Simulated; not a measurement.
# Lu2Zn2, a composed functional: a self-consistent calculation at fixed positions

Program: an electronic-structure code (development build), plane waves with its own PAW datasets. The cell is a known structure type with other elements put in, at an estimated volume, with no exact symmetry. It was generated, and needn't be a real material.

## Input

Lengths are in Å, energies in eV and positions fractional. Keys for the starting density, mixing and convergence are left out.

```yaml
crystal:
  lattice:
    - [7.24753427, 0.08349826, -0.11002412]
    - [0.04174862, 3.6174515, 0.00344452]
    - [-0.05501206, 0.00344452, 3.51822494]
  atoms:
    - { symbol: Lu, position: [0.991797, 0.089354, 0.057214] }
    - { symbol: Lu, position: [0.506301, 0.051339, 0.994423] }
    - { symbol: Zn, position: [0.212407, 0.513578, 0.484091] }
    - { symbol: Zn, position: [0.737761, 0.438952, 0.465975] }
kpoints:
  mp_grid: { grid: [3, 5, 5], shift: [0.0, 0.5, 0.5] }
magnetization:
  spin_polarized: false
scf:
  occupations: { method: fermi_dirac }
  lower_state_search: "off"
hamiltonian:
  pseudopotentials: { kind: paw }
  xc: { exchange: { rpw86: 0.25, slater: 0.75 }, correlation: lda }
basis:
  ecutwfc: 420
```

## Result

- Free energy: -35742.9227 eV per cell, -8935.7307 eV per atom (its zero depends on the PAW datasets)
- Energy extrapolated to zero smearing: -35742.8652 eV per cell
- Valence electrons: 74
- k-points at the start of the run: 38
- Spin: not polarised

Electrons near each atom are the smooth valence density's integral over a sphere (radii in Å: Lu 1.40, Zn 1.40). The spheres may overlap, only waves up to 11 Å⁻¹ are summed, and the values aren't ionic charges.

| Atom | Electrons |
|---|---|
| Lu 1 | 22.92 |
| Lu 2 | 22.80 |
| Zn 3 | 11.26 |
| Zn 4 | 11.36 |

Long-wave Fourier components of the smooth valence density, as its integral over the cell times exp(-iG·r), in electrons:

| h k l | d, Å | Re | Im |
|---|---|---|---|
| 1 0 0 | 7.244 | 1.77 | 2.38 |
| 2 0 0 | 3.622 | 20.1 | -5.27 |
| 0 1 0 | 3.617 | 16.0 | -18.8 |
| 0 0 1 | 3.517 | 17.9 | -8.84 |
| 1 1 0 | 3.266 | 1.52 | -1.58 |
| 1 -1 0 | 3.206 | -7.97 | 5.24 |
| 1 0 -1 | 3.203 | -3.81 | 8.45 |
| 1 0 1 | 3.126 | -1.18 | -5.36 |
| 2 1 0 | 2.589 | 42.0 | -6.10 |
| 2 0 -1 | 2.563 | 44.0 | 7.46 |
| 2 -1 0 | 2.530 | 40.7 | 15.4 |
| 0 1 1 | 2.525 | 37.7 | -12.1 |
| 0 1 -1 | 2.518 | 44.2 | -8.54 |
| 2 0 1 | 2.485 | 43.0 | 2.24 |

This state isn't known to be the ground state.
